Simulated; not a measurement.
# O6Ti2B2, a composed functional +U: a self-consistent calculation at fixed positions

Program: an electronic-structure code (development build), plane waves with its own PAW datasets. The cell is a slab in vacuum. It was generated, and needn't be a real material.

## Input

Lengths are in Å, energies in eV and positions fractional. Keys for the starting density, mixing and convergence are left out.

```yaml
crystal:
  lattice:
    - [4.75759, 0.0, 0.0]
    - [-2.331463, -5.16783, 0.0]
    - [0.0, 0.0, 20.20277899]
  atoms:
    - { symbol: O, position: [0.120238, 0.682725, 0.4811456] }
    - { symbol: O, position: [0.590987, 0.732603, 0.4207342] }
    - { symbol: O, position: [0.540128, 0.624987, 0.53937745] }
    - { symbol: O, position: [0.425242, 0.092654, 0.5792658] }
    - { symbol: O, position: [0.527776, 0.211468, 0.43916029] }
    - { symbol: O, position: [0.003558, 0.145768, 0.51897134] }
    - { symbol: Ti, position: [0.058495, 0.965809, 0.42954013], spin: 1.0 }
    - { symbol: Ti, position: [0.769978, 0.390481, 0.52890506], spin: 1.0 }
    - { symbol: B, position: [0.420327, 0.688554, 0.48016765] }
    - { symbol: B, position: [0.130356, 0.086465, 0.57901291] }
kpoints:
  mp_grid: { grid: [4, 4, 1], shift: [0.0, 0.0, 0.0] }
magnetization:
  spin_polarized: true
scf:
  occupations: { method: fermi_dirac }
hamiltonian:
  pseudopotentials: { kind: paw }
  xc:
    exchange: { pbe: { weight: 1.0, kappa: 1.06, mu: 0.1063 } }
    correlation: pbe
  hubbard:
    projectors: all-electron-ortho-atomic
    sites: [{ species: Ti, l: d, u_eff: 4.31 }]
efield:
  axis: 3
  dipole_correction: true
basis:
  ecutwfc: 420
```

## Result

- Free energy: -8579.5241 eV per cell, -857.9524 eV per atom (its zero depends on the PAW datasets)
- Energy extrapolated to zero smearing: -8579.4890 eV per cell
- Valence electrons: 66
- k-points at the start of the run: 10
- Spin: collinear
- Total spin moment of the cell: about 2.0 μB

Electrons near each atom are the smooth valence density's integral over a sphere (radii in Å: O 0.95, Ti 1.40, B 1.15). The spheres may overlap, only waves up to 11 Å⁻¹ are summed, and the values aren't ionic charges. The spin moments are the program's own, from other spheres that don't overlap.

| Atom | Electrons | Spin moment, μB |
|---|---|---|
| O 1 | 5.87 | -0.02 |
| O 2 | 5.77 | -0.06 |
| O 3 | 5.76 | -0.02 |
| O 4 | 5.74 | -0.01 |
| O 5 | 5.50 | -0.27 |
| O 6 | 5.76 | -0.01 |
| Ti 7 | 10.74 | 0.79 |
| Ti 8 | 10.89 | 0.66 |
| B 9 | 4.78 | 0.00 |
| B 10 | 3.76 | 0.07 |

Long-wave Fourier components of the smooth valence density, as the integral over the cell of the density times exp(-iG·r), in electrons:

| h k l | d, Å | Re | Im |
|---|---|---|---|
| 0 0 1 | 20.203 | -61.5 | -2.65 |
| 0 0 2 | 10.101 | 49.1 | 4.42 |
| 0 0 3 | 6.734 | -32.2 | -4.67 |
| 0 1 0 | 5.168 | 5.38 | -1.46 |
| 0 0 4 | 5.051 | 14.9 | 3.18 |
| 0 1 1 | 5.007 | 0.93 | -1.04 |
| 0 1 -1 | 5.007 | -8.76 | 3.96 |
| 0 1 2 | 4.601 | -8.44 | 3.37 |
| 0 1 -2 | 4.601 | 8.48 | -6.29 |
| 1 0 0 | 4.337 | -1.98 | 2.53 |
| 1 -1 0 | 4.307 | 4.04 | -10.1 |
| 1 0 1 | 4.240 | 1.03 | -4.43 |
| 1 0 -1 | 4.240 | 1.40 | -0.93 |
| 1 -1 1 | 4.212 | -2.76 | 5.81 |

This state isn't known to be the ground state.
